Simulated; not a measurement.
# IrB2, r2SCAN with spin-orbit coupling: a self-consistent calculation at fixed positions

Program: an electronic-structure code (development build), plane waves with its own PAW datasets. The cell is a known structure type with other elements put in, then strained and with its atoms displaced. It was generated, and needn't be a real material.

## Input

Lengths are in Å, energies in eV and positions fractional. Keys for the starting density, mixing and convergence are left out.

```yaml
crystal:
  lattice:
    - [0.082312, 2.33595, 2.226495]
    - [2.371466, 0.020122, 2.288685]
    - [2.368074, 2.394748, 0.023514]
  atoms:
    - { symbol: Ir, position: [0.954639, 0.945441, 0.051543] }
    - { symbol: B, position: [0.26272, 0.233438, 0.222373] }
    - { symbol: B, position: [0.753412, 0.789128, 0.753484] }
kpoints:
  mp_grid: { grid: [7, 7, 7], shift: [0.0, 0.0, 0.5] }
magnetization:
  noncollinear: true
  spin_orbit: true
scf:
  occupations: { method: methfessel_paxton, width: 0.0182 }
hamiltonian:
  pseudopotentials: { kind: paw_fr }
  xc: r2scan
basis:
  ecutwfc: 500
```

## Result

- Free energy: -12232.6539 eV per cell, -4077.5513 eV per atom (its zero depends on the PAW datasets)
- Energy extrapolated to zero smearing: -12232.6539 eV per cell
- Valence electrons: 23
- k-points at the start of the run: 172
- Spin: spinor wavefunctions, with every site's spin moment under 0.01 μB

Electrons near each atom are the smooth valence density's integral over a sphere (radii in Å: Ir 1.40, B 1.15). The spheres may overlap, only waves up to 11 Å⁻¹ are summed, and the values aren't ionic charges.

| Atom | Electrons |
|---|---|
| Ir 1 | 17.78 |
| B 2 | 4.02 |
| B 3 | 3.99 |

Long-wave Fourier components of the smooth valence density, as its integral over the cell times exp(-iG·r), in electrons:

| h k l | d, Å | Re | Im |
|---|---|---|---|
| 1 1 1 | 2.713 | 8.01 | 2.78 |
| 0 1 0 | 2.685 | 8.79 | 3.00 |
| 0 0 1 | 2.675 | 8.62 | -2.85 |
| 1 0 0 | 2.587 | 8.09 | 2.44 |
| 1 0 1 | 2.354 | 5.74 | -0.33 |
| 0 1 1 | 2.326 | 5.74 | 0.14 |
| 1 1 0 | 2.244 | 4.10 | 4.43 |
| 1 1 2 | 1.684 | 4.29 | -0.03 |
| 1 2 1 | 1.647 | 3.26 | 2.10 |
| 0 1 -1 | 1.639 | 3.28 | 2.12 |
| 1 -1 0 | 1.627 | 3.92 | -0.19 |
| 2 1 1 | 1.610 | 3.13 | 1.83 |
| 1 0 -1 | 1.585 | 2.99 | 1.79 |
| 1 0 2 | 1.427 | 2.25 | -0.77 |

This state isn't known to be the ground state.
